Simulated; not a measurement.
# In2Mo2PrC, HSE06: a self-consistent calculation at fixed positions

Program: an electronic-structure code (development build), plane waves with its own PAW datasets. The cell is a known structure type with other elements put in, then strained and with its atoms displaced. It was generated, and needn't be a real material.

## Input

Lengths are in Å, energies in eV and positions fractional. Keys for the starting density, mixing and convergence are left out.

```yaml
crystal:
  lattice:
    - [4.56649, -0.014778, -0.019172]
    - [-0.014778, 4.572616, -0.009269]
    - [-0.02461, -0.011898, 5.946711]
  atoms:
    - { symbol: In, position: [0.504727, 0.492471, 0.278621] }
    - { symbol: In, position: [0.512819, 0.493085, 0.717196] }
    - { symbol: Mo, position: [0.997774, 0.490292, 0.995385] }
    - { symbol: Mo, position: [0.507093, 0.994817, 0.988479] }
    - { symbol: Pr, position: [0.998044, 0.005488, 0.505234] }
    - { symbol: C, position: [0.003795, 0.006656, 0.998864] }
kpoints:
  mp_grid: { grid: [2, 2, 2], shift: [0, 0, 0] }
magnetization:
  spin_polarized: false
scf:
  occupations: { method: fermi_dirac }
hamiltonian:
  pseudopotentials: { kind: paw }
  xc: hse06
basis:
  ecutwfc: 420
```

## Result

The hybrid ran on the mesh above. Its free energy and density were then corrected to a 4×4×3 mesh, by adding the change that a PBE run showed between the two meshes.

- Free energy: -28305.6439 eV per cell, -4717.6073 eV per atom (its zero depends on the PAW datasets)
- Valence electrons: 71
- k-points at the start of the run: 8
- Spin: not polarised

Electrons near each atom are the smooth valence density's integral over a sphere (radii in Å: In 1.40, Mo 1.40, Pr 1.40, C 1.06). The spheres may overlap, only waves up to 11 Å⁻¹ are summed, and the values aren't ionic charges.

| Atom | Electrons |
|---|---|
| In 1 | 11.71 |
| In 2 | 11.76 |
| Mo 3 | 12.48 |
| Mo 4 | 12.48 |
| Pr 5 | 10.23 |
| C 6 | 3.59 |

Long-wave Fourier components of the smooth valence density, as its integral over the cell times exp(-iG·r), in electrons:

| h k l | d, Å | Re | Im |
|---|---|---|---|
| 0 0 1 | 5.947 | 12.9 | 1.52 |
| 0 1 0 | 4.572 | -8.28 | -1.65 |
| 1 0 0 | 4.566 | -8.27 | 1.77 |
| 1 0 -1 | 3.636 | -0.37 | 0.28 |
| 0 1 -1 | 3.632 | -0.84 | -0.68 |
| 0 1 1 | 3.618 | -0.89 | 0.70 |
| 1 0 1 | 3.607 | -1.28 | 0.11 |
| 1 -1 0 | 3.242 | 8.18 | -0.25 |
| 1 1 0 | 3.221 | 8.21 | -0.99 |
| 0 0 2 | 2.973 | 8.75 | 0.82 |
| 1 -1 -1 | 2.850 | -20.3 | 1.62 |
| 1 -1 1 | 2.842 | -19.7 | 0.36 |
| 1 1 -1 | 2.842 | -20.4 | 0.13 |
| 1 1 1 | 2.822 | -19.4 | -1.06 |

A later search on this cell and these settings reached a state 56 meV per atom lower, so the state above isn't the ground state.
